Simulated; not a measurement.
# Cl2Y2, a composed functional: a self-consistent calculation at fixed positions

Program: an electronic-structure code (development build), plane waves with its own PAW datasets. The cell matches entry 4344519 of the Crystallography Open Database, at 0.994 times its volume per atom.

## Input

Lengths are in Å, energies in eV and positions fractional. Keys for the starting density, mixing and convergence are left out.

```yaml
crystal:
  lattice:
    - [1.87260009, 1.08115045, 9.15763973]
    - [-1.87260009, 1.08115045, 9.15763973]
    - [0.0, -2.16229091, 9.15763973]
  atoms:
    - { symbol: Cl, position: [0.3883, 0.3883, 0.3883] }
    - { symbol: Cl, position: [0.6117, 0.6117, 0.6117] }
    - { symbol: "Y", position: [0.21683, 0.21683, 0.21683] }
    - { symbol: "Y", position: [0.78317, 0.78317, 0.78317] }
kpoints:
  mp_grid: { grid: [6, 6, 6], shift: [0.5, 0.5, 0.5] }
magnetization:
  spin_polarized: false
scf:
  occupations: { method: fermi_dirac }
  lower_state_search: "off"
hamiltonian:
  pseudopotentials: { kind: paw }
  xc: { exchange: { rpw86: 0.83, slater: 0.17 }, correlation: pbesol }
basis:
  ecutwfc: 420
```

## Result

- Free energy: -9904.1962 eV per cell, -2476.0491 eV per atom (its zero depends on the PAW datasets)
- Energy extrapolated to zero smearing: -9904.1005 eV per cell
- Valence electrons: 36
- k-points at the start of the run: 28
- Spin: not polarised

Electrons near each atom are the smooth valence density's integral over a sphere (radii in Å: Cl 1.28, Y 1.40). The spheres may overlap, only waves up to 11 Å⁻¹ are summed, and the values aren't ionic charges.

| Atom | Electrons |
|---|---|
| Cl 1 | 6.25 |
| Cl 2 | 6.25 |
| Y 3 | 8.85 |
| Y 4 | 8.85 |

Long-wave Fourier components of the smooth valence density, as its integral over the cell times exp(-iG·r), in electrons:

| h k l | d, Å | Re | Im |
|---|---|---|---|
| 1 1 1 | 9.158 | -5.03 | 0.00 |
| 2 2 2 | 4.579 | -9.48 | 0.00 |
| 0 1 0 | 3.221 | -3.56 | 0.00 |
| 1 0 0 | 3.221 | -3.56 | 0.00 |
| 0 0 1 | 3.221 | -3.56 | 0.00 |
| 1 0 1 | 3.157 | -8.78 | 0.00 |
| 0 1 1 | 3.157 | -8.78 | 0.00 |
| 1 1 0 | 3.157 | -8.78 | 0.00 |
| 3 3 3 | 3.053 | 2.92 | 0.00 |
| 2 1 1 | 2.933 | 0.40 | 0.00 |
| 1 2 1 | 2.933 | 0.40 | 0.00 |
| 1 1 2 | 2.933 | 0.40 | 0.00 |
| 2 1 2 | 2.793 | 14.2 | 0.00 |
| 2 2 1 | 2.793 | 14.2 | 0.00 |

This state isn't known to be the ground state.
